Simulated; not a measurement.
# ZrTi2O3, PBE: a self-consistent calculation at fixed positions

Program: an electronic-structure code (development build), plane waves with its own PAW datasets. The cell is a known structure type with other elements put in, at an estimated volume. It was generated, and needn't be a real material.

## Input

Lengths are in Å, energies in eV and positions fractional. Keys for the starting density, mixing and convergence are left out.

```yaml
crystal:
  lattice:
    - [0.0, 0.0, 3.30684267]
    - [0.0, -4.08234925, 0.0]
    - [5.10503025, 2.04117463, -1.65342134]
  atoms:
    - { symbol: Zr, position: [0.5, 0.0, 0.0] }
    - { symbol: Ti, position: [0.1883, 0.6883, 0.3766] }
    - { symbol: Ti, position: [0.8117, 0.3117, 0.6234] }
    - { symbol: O, position: [0.203, 0.203, 0.406] }
    - { symbol: O, position: [0.797, 0.797, 0.594] }
    - { symbol: O, position: [0.0, 0.5, 0.0] }
kpoints:
  mp_grid: { grid: [6, 5, 4], shift: [0.0, 0.0, 0.0] }
magnetization:
  spin_polarized: true
  magnetic_field: 43.51
scf:
  occupations: { method: fermi_dirac }
hamiltonian:
  pseudopotentials: { kind: paw }
  xc: pbe
basis:
  ecutwfc: 420
```

## Result

- Free energy: -10890.3122 eV per cell, -1815.0520 eV per atom (its zero depends on the PAW datasets)
- Energy extrapolated to zero smearing: -10890.2517 eV per cell
- Valence electrons: 54
- k-points at the start of the run: 62
- Spin: collinear, with every site's spin moment under 0.01 μB

Electrons near each atom are the smooth valence density's integral over a sphere (radii in Å: Zr 1.40, Ti 1.40, O 0.95). The spheres may overlap, only waves up to 11 Å⁻¹ are summed, and the values aren't ionic charges.

| Atom | Electrons |
|---|---|
| Zr 1 | 9.97 |
| Ti 2 | 11.87 |
| Ti 3 | 11.87 |
| O 4 | 5.80 |
| O 5 | 5.80 |
| O 6 | 5.72 |

Long-wave Fourier components of the smooth valence density, as its integral over the cell times exp(-iG·r), in electrons:

| h k l | d, Å | Re | Im |
|---|---|---|---|
| 0 0 1 | 5.105 | -8.54 | 0.00 |
| 0 1 0 | 3.791 | -1.15 | 0.00 |
| 0 1 -1 | 3.791 | -1.14 | 0.00 |
| 1 0 0 | 3.146 | 6.65 | 0.00 |
| 1 0 -1 | 3.146 | 6.64 | 0.00 |
| 0 1 1 | 2.614 | 6.76 | 0.00 |
| 0 1 -2 | 2.614 | 6.76 | 0.00 |
| 1 1 -1 | 2.570 | -13.7 | 0.00 |
| 1 -1 0 | 2.570 | -13.7 | 0.00 |
| 0 0 2 | 2.553 | 11.9 | 0.00 |
| 1 0 -2 | 2.372 | -17.1 | 0.00 |
| 1 0 1 | 2.372 | -17.1 | 0.00 |
| 1 1 0 | 2.295 | -5.41 | 0.00 |
| 1 1 -2 | 2.295 | -5.41 | 0.00 |

This state isn't known to be the ground state.
